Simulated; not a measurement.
# Cu4S6Sn2, PBE: a self-consistent calculation at fixed positions

Program: an electronic-structure code (development build), plane waves with its own PAW datasets. The cell is a slab in vacuum. It was generated, and needn't be a real material.

## Input

Lengths are in Å, energies in eV and positions fractional. Keys for the starting density, mixing and convergence are left out.

```yaml
crystal:
  lattice:
    - [6.617538, 0.0, 0.0]
    - [2.074915, 6.233803, 0.0]
    - [0.0, 0.0, 13.621152]
  atoms:
    - { symbol: Cu, position: [0.508718, 0.469532, 0.20715] }
    - { symbol: Cu, position: [0.045816, 0.950378, 0.22504] }
    - { symbol: Cu, position: [0.027034, 0.493887, 0.076005] }
    - { symbol: Cu, position: [0.515751, 0.974792, 0.358576] }
    - { symbol: S, position: [0.90577, 0.855129, 0.056574] }
    - { symbol: S, position: [0.458843, 0.340956, 0.369245] }
    - { symbol: S, position: [0.366357, 0.846033, 0.21932] }
    - { symbol: S, position: [0.877406, 0.346291, 0.215598] }
    - { symbol: S, position: [0.858154, 0.886987, 0.347591] }
    - { symbol: S, position: [0.383093, 0.357105, 0.107916] }
    - { symbol: Sn, position: [0.003995, 0.496478, 0.35361] }
    - { symbol: Sn, position: [0.51086, 0.006173, 0.092284] }
kpoints:
  mp_grid: { grid: [3, 3, 1], shift: [0.0, 0.0, 0.0] }
magnetization:
  spin_polarized: false
scf:
  occupations: { method: fermi_dirac }
  lower_state_search: "off"
hamiltonian:
  pseudopotentials: { kind: paw }
  xc: pbe
basis:
  ecutwfc: 420
```

## Result

- Free energy: -43960.1891 eV per cell, -3663.3491 eV per atom (its zero depends on the PAW datasets)
- Energy extrapolated to zero smearing: -43960.0963 eV per cell
- Valence electrons: 140
- k-points at the start of the run: 5
- Spin: not polarised

Electrons near each atom are the smooth valence density's integral over a sphere (radii in Å: Cu 1.40, S 1.32, Sn 1.40). The spheres may overlap, only waves up to 11 Å⁻¹ are summed, and the values aren't ionic charges.

| Atom | Electrons |
|---|---|
| Cu 1 | 19.21 |
| Cu 2 | 18.89 |
| Cu 3 | 18.43 |
| Cu 4 | 18.54 |
| S 5 | 5.22 |
| S 6 | 5.16 |
| S 7 | 5.64 |
| S 8 | 5.37 |
| S 9 | 5.45 |
| S 10 | 6.03 |
| Sn 11 | 12.16 |
| Sn 12 | 12.41 |

Long-wave Fourier components of the smooth valence density, as its integral over the cell times exp(-iG·r), in electrons:

| h k l | d, Å | Re | Im |
|---|---|---|---|
| 0 0 1 | 13.621 | 20.8 | -104 |
| 0 0 2 | 6.811 | -30.6 | -13.7 |
| 1 0 0 | 6.279 | -1.79 | -2.90 |
| 0 1 0 | 6.234 | 0.26 | 2.50 |
| 1 0 1 | 5.702 | 7.07 | -0.12 |
| 1 0 -1 | 5.702 | 13.0 | -9.11 |
| 0 1 1 | 5.668 | -9.51 | -3.59 |
| 0 1 -1 | 5.668 | -13.5 | 1.57 |
| 1 1 0 | 5.348 | -19.3 | 14.8 |
| 1 1 1 | 4.978 | 6.10 | 4.82 |
| 1 1 -1 | 4.978 | -6.25 | 4.49 |
| 1 0 2 | 4.616 | -1.05 | -4.55 |
| 1 0 -2 | 4.616 | 13.4 | 9.69 |
| 0 1 2 | 4.598 | -10.1 | 13.0 |

This state isn't known to be the ground state.
